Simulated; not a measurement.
# ErB2Os2, PBE: a self-consistent calculation at fixed positions

Program: an electronic-structure code (development build), plane waves with its own PAW datasets. The cell is a known structure type with other elements put in, then strained and with its atoms displaced. It was generated, and needn't be a real material.

## Input

Lengths are in Å, energies in eV and positions fractional. Keys for the starting density, mixing and convergence are left out.

```yaml
crystal:
  lattice:
    - [0.011781, 3.728216, -0.035321]
    - [3.819942, 0.011781, -0.004752]
    - [1.921418, 1.911305, -4.403115]
  atoms:
    - { symbol: Er, position: [0.983426, 0.98443, 0.019238] }
    - { symbol: B, position: [0.367312, 0.366751, 0.256052] }
    - { symbol: B, position: [0.630821, 0.619321, 0.736555] }
    - { symbol: Os, position: [0.766047, 0.258443, 0.493368] }
    - { symbol: Os, position: [0.232965, 0.740872, 0.508062] }
kpoints:
  mp_grid: { grid: [5, 5, 4], shift: [0.0, 0.5, 0.5] }
magnetization:
  spin_polarized: false
scf:
  occupations: { method: fermi_dirac }
  lower_state_search: "off"
hamiltonian:
  pseudopotentials: { kind: paw }
  xc: pbe
basis:
  ecutwfc: 420
```

## Result

- Free energy: -35167.6751 eV per cell, -7033.5350 eV per atom (its zero depends on the PAW datasets)
- Energy extrapolated to zero smearing: -35167.4087 eV per cell
- Valence electrons: 60
- k-points at the start of the run: 50
- Spin: not polarised

Electrons near each atom are the smooth valence density's integral over a sphere (radii in Å: Er 1.40, B 1.15, Os 1.40). The spheres may overlap, only waves up to 11 Å⁻¹ are summed, and the values aren't ionic charges.

| Atom | Electrons |
|---|---|
| Er 1 | 20.31 |
| B 2 | 3.19 |
| B 3 | 3.23 |
| Os 4 | 15.52 |
| Os 5 | 15.52 |

Long-wave Fourier components of the smooth valence density, as its integral over the cell times exp(-iG·r), in electrons:

| h k l | d, Å | Re | Im |
|---|---|---|---|
| 0 0 1 | 4.383 | -6.92 | -2.05 |
| 0 1 1 | 3.505 | 13.9 | -0.53 |
| 0 1 0 | 3.499 | 12.3 | 1.46 |
| 1 0 1 | 3.454 | 12.3 | -0.34 |
| 1 0 0 | 3.407 | 15.6 | 1.64 |
| 1 1 1 | 2.676 | -0.25 | 1.26 |
| 1 -1 0 | 2.660 | -0.26 | -0.03 |
| 0 1 2 | 2.323 | 13.6 | -1.59 |
| 1 0 2 | 2.321 | 13.2 | -1.57 |
| 0 1 -1 | 2.318 | 14.2 | 2.61 |
| 1 1 2 | 2.300 | 24.5 | -0.53 |
| 1 -1 1 | 2.286 | 24.4 | -1.36 |
| 1 0 -1 | 2.279 | 10.7 | 2.57 |
| 1 1 0 | 2.269 | 23.8 | 2.37 |

This state isn't known to be the ground state.
